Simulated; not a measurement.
# S2Cu, ωPBEh: a self-consistent calculation at fixed positions

Program: an electronic-structure code (development build), plane waves with its own PAW datasets. The cell is a known structure type with other elements put in, at an estimated volume. It was generated, and needn't be a real material.

## Input

Lengths are in Å, energies in eV and positions fractional. Keys for the starting density, mixing and convergence are left out.

```yaml
crystal:
  lattice:
    - [1.668336, 2.88964, 0.0]
    - [-1.668336, 2.88964, 0.0]
    - [0.0, 0.0, 4.784612]
  atoms:
    - { symbol: S, position: [0.3333, 0.3334, 0.7161] }
    - { symbol: S, position: [0.6667, 0.6666, 0.2839] }
    - { symbol: Cu, position: [0.0, 0.0, 0.0], spin: 1.0 }
kpoints:
  mp_grid: { grid: [4, 4, 2], shift: [0, 0, 0] }
magnetization:
  spin_polarized: true
scf:
  occupations: { method: fermi_dirac, width: 0.0285 }
hamiltonian:
  pseudopotentials: { kind: paw }
  xc: wpbeh
basis:
  ecutwfc: 420
```

## Result

The hybrid ran on the mesh above. Its free energy and density were then corrected to a 6×6×4 mesh, by adding the change that a PBE run showed between the two meshes.

- Free energy: -8429.6888 eV per cell, -2809.8963 eV per atom (its zero depends on the PAW datasets)
- Valence electrons: 31
- k-points at the start of the run: 14
- Spin: collinear
- Total spin moment of the cell: about 0.1 μB

Electrons near each atom are the smooth valence density's integral over a sphere (radii in Å: S 1.32, Cu 1.40). The spheres may overlap, only waves up to 11 Å⁻¹ are summed, and the values aren't ionic charges. The spin moments are the program's own, from other spheres that don't overlap.

| Atom | Electrons | Spin moment, μB |
|---|---|---|
| S 1 | 5.18 | 0.03 |
| S 2 | 5.18 | 0.03 |
| Cu 3 | 18.94 | -0.01 |

Long-wave Fourier components of the smooth valence density, as the integral over the cell of the density times exp(-iG·r), in electrons:

| h k l | d, Å | Re | Im |
|---|---|---|---|
| 0 0 1 | 4.785 | 15.1 | 0.00 |
| 0 1 0 | 2.890 | 11.9 | 0.00 |
| 1 1 0 | 2.890 | 11.9 | 0.00 |
| 1 0 0 | 2.890 | 11.9 | 0.00 |
| 0 1 1 | 2.474 | 16.3 | 0.00 |
| 0 1 -1 | 2.474 | 10.7 | 0.00 |
| 1 1 1 | 2.474 | 10.7 | 0.00 |
| 1 1 -1 | 2.474 | 16.3 | 0.00 |
| 1 0 1 | 2.474 | 16.3 | 0.00 |
| 1 0 -1 | 2.474 | 10.7 | 0.00 |
| 0 0 2 | 2.392 | 10.0 | 0.00 |
| 0 1 2 | 1.843 | 10.7 | 0.00 |
| 0 1 -2 | 1.843 | 11.4 | 0.00 |
| 1 1 2 | 1.843 | 11.4 | 0.00 |

This state isn't known to be the ground state. The atoms' spin moments are those before the correction to the finer mesh.
